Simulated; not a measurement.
# Be16O16, r2SCAN +U: a self-consistent calculation at fixed positions

Program: an electronic-structure code (development build), plane waves with its own PAW datasets. The cell is a crystal's, with a point defect. It was generated, and needn't be a real material.

## Input

Lengths are in Å, energies in eV and positions fractional. Keys for the starting density, mixing and convergence are left out.

```yaml
crystal:
  lattice:
    - [5.47179759, 0.0, 0.0]
    - [-2.73589879, 4.73871572, 0.0]
    - [0.0, 0.0, 8.83695311]
  atoms:
    - { symbol: Be, position: [0.166666667, 0.833333333, 0.0] }
    - { symbol: Be, position: [0.166666667, 0.833333333, 0.5] }
    - { symbol: Be, position: [0.18327565, 0.341637825, 0.00301453] }
    - { symbol: Be, position: [0.166666667, 0.333333333, 0.5] }
    - { symbol: Be, position: [0.658362175, 0.81672435, 0.00301453] }
    - { symbol: Be, position: [0.666666667, 0.833333333, 0.5] }
    - { symbol: Be, position: [0.658362175, 0.341637825, 0.00301453] }
    - { symbol: Be, position: [0.666666667, 0.333333333, 0.5] }
    - { symbol: Be, position: [0.333333333, 0.666666667, 0.25] }
    - { symbol: Be, position: [0.333333333, 0.666666667, 0.75] }
    - { symbol: Be, position: [0.333333333, 0.166666667, 0.25] }
    - { symbol: Be, position: [0.333333333, 0.166666667, 0.75] }
    - { symbol: Be, position: [0.833333333, 0.666666667, 0.25] }
    - { symbol: Be, position: [0.833333333, 0.666666667, 0.75] }
    - { symbol: Be, position: [0.833333333, 0.166666667, 0.25] }
    - { symbol: Be, position: [0.833333333, 0.166666667, 0.740597289] }
    - { symbol: O, position: [0.166666667, 0.833333333, 0.1895] }
    - { symbol: O, position: [0.166666667, 0.833333333, 0.6895] }
    - { symbol: O, position: [0.166666667, 0.333333333, 0.1895] }
    - { symbol: O, position: [0.166666667, 0.333333333, 0.6895] }
    - { symbol: O, position: [0.666666667, 0.833333333, 0.1895] }
    - { symbol: O, position: [0.666666667, 0.833333333, 0.6895] }
    - { symbol: O, position: [0.666666667, 0.333333333, 0.1895] }
    - { symbol: O, position: [0.666666667, 0.333333333, 0.6895] }
    - { symbol: O, position: [0.333333333, 0.666666667, 0.4395] }
    - { symbol: O, position: [0.333333333, 0.666666667, 0.9395] }
    - { symbol: O, position: [0.333333333, 0.166666667, 0.4395] }
    - { symbol: O, position: [0.333333333, 0.166666667, 0.9395] }
    - { symbol: O, position: [0.833333333, 0.666666667, 0.4395] }
    - { symbol: O, position: [0.833333333, 0.666666667, 0.9395] }
    - { symbol: O, position: [0.833333333, 0.166666667, 0.4395] }
    - { symbol: O, position: [0.833333333, 0.166666667, 0.9395], spin: 1.0 }
kpoints:
  mp_grid: { grid: [4, 4, 2], shift: [0.0, 0.0, 0.5] }
magnetization:
  spin_polarized: true
scf:
  occupations: { method: fermi_dirac, width: 0.0336 }
hamiltonian:
  pseudopotentials: { kind: paw }
  xc: r2scan
  hubbard:
    projectors: all-electron-ortho-atomic
    sites: [{ species: O, l: p, u_eff: 6.63 }]
basis:
  ecutwfc: 500
total_charge: 1
```

## Result

- Free energy: -10627.6019 eV per cell, -332.1126 eV per atom (its zero depends on the PAW datasets)
- Energy extrapolated to zero smearing: -10627.6019 eV per cell
- Valence electrons: 127
- k-points at the start of the run: 5
- Spin: collinear
- Total spin moment of the cell: about 1.0 μB

Electrons near each atom are the smooth valence density's integral over a sphere (radii in Å: Be 1.31, O 0.95). The spheres may overlap, only waves up to 11 Å⁻¹ are summed, and the values aren't ionic charges. The spin moments are the program's own, from other spheres that don't overlap.

| Atom | Electrons | Spin moment, μB |
|---|---|---|
| Be 1 | 4.07 | 0.00 |
| Be 2 | 4.08 | 0.00 |
| Be 3 | 4.09 | 0.00 |
| Be 4 | 4.07 | 0.00 |
| Be 5 | 4.09 | 0.00 |
| Be 6 | 4.07 | 0.00 |
| Be 7 | 4.09 | 0.00 |
| Be 8 | 4.07 | 0.00 |
| Be 9 | 4.07 | 0.00 |
| Be 10 | 4.08 | 0.00 |
| Be 11 | 4.07 | 0.00 |
| Be 12 | 4.08 | 0.00 |
| Be 13 | 4.07 | 0.00 |
| Be 14 | 4.08 | 0.00 |
| Be 15 | 4.07 | 0.00 |
| Be 16 | 3.96 | 0.01 |
| O 17 | 6.00 | 0.00 |
| O 18 | 6.00 | 0.00 |
| O 19 | 6.00 | 0.02 |
| O 20 | 6.00 | 0.02 |
| O 21 | 6.00 | 0.02 |
| O 22 | 6.00 | 0.02 |
| O 23 | 6.00 | 0.02 |
| O 24 | 6.00 | 0.02 |
| O 25 | 6.00 | 0.00 |
| O 26 | 6.01 | 0.00 |
| O 27 | 6.00 | 0.00 |
| O 28 | 6.01 | 0.00 |
| O 29 | 6.00 | 0.00 |
| O 30 | 6.01 | 0.00 |
| O 31 | 6.00 | 0.00 |
| O 32 | 5.63 | 0.68 |

Long-wave Fourier components of the smooth valence density, as its integral over the cell times exp(-iG·r), in electrons:

| h k l | d, Å | Re | Im |
|---|---|---|---|
| 0 0 1 | 8.837 | -0.37 | -0.20 |
| 1 0 0 | 4.739 | -0.33 | -0.46 |
| 1 -1 0 | 4.739 | 0.33 | -0.46 |
| 0 1 0 | 4.739 | -0.33 | 0.46 |
| 0 0 2 | 4.418 | -0.15 | -0.38 |
| 0 1 1 | 4.176 | -0.47 | 0.34 |
| 0 1 -1 | 4.176 | -0.21 | 0.47 |
| 1 0 1 | 4.176 | -0.21 | -0.47 |
| 1 0 -1 | 4.176 | -0.47 | -0.34 |
| 1 -1 1 | 4.176 | 0.47 | -0.34 |
| 1 -1 -1 | 4.176 | 0.21 | -0.47 |
| 1 0 2 | 3.232 | 0.01 | -0.35 |
| 1 0 -2 | 3.232 | -0.44 | -0.05 |
| 1 -1 2 | 3.232 | 0.44 | -0.05 |

This state isn't known to be the ground state.
